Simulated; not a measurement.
# Hf, a composed functional: a self-consistent calculation at fixed positions

Program: an electronic-structure code (development build), plane waves with its own PAW datasets. The cell is a known structure type with other elements put in, then strained and with its atoms displaced. It was generated, and needn't be a real material.

## Input

Lengths are in Å, energies in eV and positions fractional. Keys for the starting density, mixing and convergence are left out.

```yaml
crystal:
  lattice:
    - [-0.035428, 2.151254, 2.112403]
    - [2.118023, -0.030311, 2.107285]
    - [2.106939, 2.135052, -0.019227]
  atoms:
    - { symbol: Hf, position: [0.930492, 0.981685, 0.101412] }
kpoints:
  mp_grid: { grid: [7, 7, 7], shift: [0.0, 0.5, 0.5] }
magnetization:
  spin_polarized: false
scf:
  occupations: { method: fermi_dirac, width: 0.0715 }
  lower_state_search: "off"
hamiltonian:
  pseudopotentials: { kind: paw }
  xc: { exchange: { rpw86: 0.7, slater: 0.3 }, correlation: pbe }
basis:
  ecutwfc: 420
```

## Result

- Free energy: -15672.6105 eV per cell, -15672.6105 eV per atom (its zero depends on the PAW datasets)
- Energy extrapolated to zero smearing: -15672.5980 eV per cell
- Valence electrons: 26
- k-points at the start of the run: 172
- Spin: not polarised

Electrons near each atom are the smooth valence density's integral over a sphere (radii in Å: Hf 1.40). The spheres may overlap, only waves up to 11 Å⁻¹ are summed, and the values aren't ionic charges.

| Atom | Electrons |
|---|---|
| Hf 1 | 24.26 |

Long-wave Fourier components of the smooth valence density, as its integral over the cell times exp(-iG·r), in electrons:

| h k l | d, Å | Re | Im |
|---|---|---|---|
| 1 0 0 | 2.488 | 13.7 | 6.38 |
| 0 1 0 | 2.480 | 14.9 | 1.72 |
| 0 0 1 | 2.463 | 12.0 | -8.89 |
| 1 1 1 | 2.434 | 14.7 | -1.26 |
| 1 0 1 | 2.158 | 12.9 | -2.63 |
| 0 1 1 | 2.130 | 11.3 | -6.49 |
| 1 1 0 | 2.119 | 11.0 | 6.78 |
| 1 -1 0 | 1.533 | 7.78 | 2.59 |
| 0 1 -1 | 1.517 | 5.86 | 5.49 |
| 1 0 -1 | 1.511 | 3.80 | 7.01 |
| 2 1 1 | 1.507 | 7.44 | 2.73 |
| 1 1 2 | 1.500 | 5.89 | -5.19 |
| 1 2 1 | 1.494 | 7.79 | 0.23 |
| 1 -1 1 | 1.306 | 5.40 | -1.76 |

This state isn't known to be the ground state.
